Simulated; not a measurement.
# GaRh, a composed functional: a self-consistent calculation at fixed positions

Program: an electronic-structure code (development build), plane waves with its own PAW datasets. The cell matches entry 1540930 of the Crystallography Open Database, at 1.005 times its volume per atom.

## Input

Lengths are in Å, energies in eV and positions fractional. Keys for the starting density, mixing and convergence are left out.

```yaml
crystal:
  lattice:
    - [3.00878641, 0.0, 0.0]
    - [0.0, 3.00878641, 0.0]
    - [0.0, 0.0, 3.00878641]
  atoms:
    - { symbol: Ga, position: [0.0, 0.0, 0.0] }
    - { symbol: Rh, position: [0.5, 0.5, 0.5], spin: 1.0 }
kpoints:
  mp_grid: { grid: [4, 4, 4], shift: [0, 0, 0] }
magnetization:
  spin_polarized: true
scf:
  occupations: { method: fermi_dirac }
hamiltonian:
  pseudopotentials: { kind: paw }
  xc: { preset: r2scan0, exx: 0.064 }
basis:
  ecutwfc: 500
```

## Result

The hybrid ran on the mesh above. Its free energy and density were then corrected to a 6×6×6 mesh, by adding the change that an r2SCAN run showed between the two meshes.

- Free energy: -10206.3750 eV per cell, -5103.1875 eV per atom (its zero depends on the PAW datasets)
- Valence electrons: 30
- k-points at the start of the run: 10
- Spin: collinear
- Total spin moment of the cell: about -0.1 μB

Electrons near each atom are the smooth valence density's integral over a sphere (radii in Å: Ga 1.40, Rh 1.40). The spheres may overlap, only waves up to 11 Å⁻¹ are summed, and the values aren't ionic charges. The spin moments are the program's own, from other spheres that don't overlap.

| Atom | Electrons | Spin moment, μB |
|---|---|---|
| Ga 1 | 12.38 | 0.00 |
| Rh 2 | 16.57 | -0.06 |

Long-wave Fourier components of the smooth valence density, as its integral over the cell times exp(-iG·r), in electrons:

| h k l | d, Å | Re | Im |
|---|---|---|---|
| 0 0 1 | 3.009 | -1.70 | 0.00 |
| 0 1 0 | 3.009 | -1.70 | 0.00 |
| 1 0 0 | 3.009 | -1.70 | 0.00 |
| 0 1 1 | 2.127 | 14.6 | 0.00 |
| 0 1 -1 | 2.127 | 14.6 | 0.00 |
| 1 0 1 | 2.127 | 14.6 | 0.00 |
| 1 0 -1 | 2.127 | 14.6 | 0.00 |
| 1 1 0 | 2.127 | 14.6 | 0.00 |
| 1 -1 0 | 2.127 | 14.6 | 0.00 |
| 1 1 1 | 1.737 | 0.96 | 0.00 |
| 1 1 -1 | 1.737 | 0.96 | 0.00 |
| 1 -1 1 | 1.737 | 0.96 | 0.00 |
| 1 -1 -1 | 1.737 | 0.96 | 0.00 |
| 0 0 2 | 1.504 | 9.21 | 0.00 |

This state isn't known to be the ground state.
